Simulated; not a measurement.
# SrHSiSbLi2Cl2, PBE: a self-consistent calculation at fixed positions

Program: an electronic-structure code (development build), plane waves with its own PAW datasets. The cell is a stack of two films. It was generated, and needn't be a real material.

## Input

Lengths are in Å, energies in eV and positions fractional. Keys for the starting density, mixing and convergence are left out.

```yaml
crystal:
  lattice:
    - [3.988988, 0.014533, 0.023028]
    - [-2.007079, -3.539948, -0.024252]
    - [0.068612, 0.043823, 12.055082]
  atoms:
    - { symbol: Sr, position: [0.825379, 0.484947, 0.159335] }
    - { symbol: H, position: [0.123381, 0.139474, 0.099781] }
    - { symbol: Si, position: [0.469489, 0.810886, 0.408612] }
    - { symbol: Sb, position: [0.10531, 0.11257, 0.451667] }
    - { symbol: Li, position: [0.286221, 0.984144, 0.618472] }
    - { symbol: Li, position: [0.87458, 0.253376, 0.819447] }
    - { symbol: Cl, position: [0.605432, 0.663844, 0.717804] }
    - { symbol: Cl, position: [0.234432, 0.95305, 0.912559] }
kpoints:
  mp_grid: { grid: [5, 5, 2], shift: [0.0, 0.0, 0.0] }
magnetization:
  spin_polarized: false
scf:
  occupations: { method: fermi_dirac }
  lower_state_search: "off"
hamiltonian:
  pseudopotentials: { kind: paw }
  xc: pbe
basis:
  ecutwfc: 420
```

## Result

- Free energy: -13253.6317 eV per cell, -1656.7040 eV per atom (its zero depends on the PAW datasets)
- Energy extrapolated to zero smearing: -13253.6070 eV per cell
- Valence electrons: 50
- k-points at the start of the run: 26
- Spin: not polarised

Electrons near each atom are the smooth valence density's integral over a sphere (radii in Å: Sr 1.40, H 0.66, Si 1.40, Sb 1.40, Li 1.40, Cl 1.28). The spheres may overlap, only waves up to 11 Å⁻¹ are summed, and the values aren't ionic charges.

| Atom | Electrons |
|---|---|
| Sr 1 | 7.98 |
| H 2 | 0.64 |
| Si 3 | 3.69 |
| Sb 4 | 13.55 |
| Li 5 | 2.86 |
| Li 6 | 2.63 |
| Cl 7 | 6.24 |
| Cl 8 | 6.22 |

Long-wave Fourier components of the smooth valence density, as its integral over the cell times exp(-iG·r), in electrons:

| h k l | d, Å | Re | Im |
|---|---|---|---|
| 0 0 1 | 12.054 | -7.47 | -0.12 |
| 0 0 2 | 6.027 | 4.67 | 4.51 |
| 0 0 3 | 4.018 | -11.1 | -10.0 |
| 0 1 0 | 3.533 | 7.35 | -3.03 |
| 1 -1 0 | 3.484 | 8.29 | -5.81 |
| 1 0 0 | 3.463 | 7.39 | -4.51 |
| 0 1 -1 | 3.397 | -3.08 | 0.61 |
| 0 1 1 | 3.383 | -12.1 | 6.21 |
| 1 -1 1 | 3.359 | -13.1 | -4.55 |
| 1 -1 -1 | 3.335 | -8.84 | -6.50 |
| 1 0 1 | 3.334 | -1.15 | 0.02 |
| 1 0 -1 | 3.323 | -3.68 | 11.8 |
| 0 1 -2 | 3.057 | 8.26 | -15.7 |
| 0 1 2 | 3.038 | 14.5 | 4.43 |

This state isn't known to be the ground state.
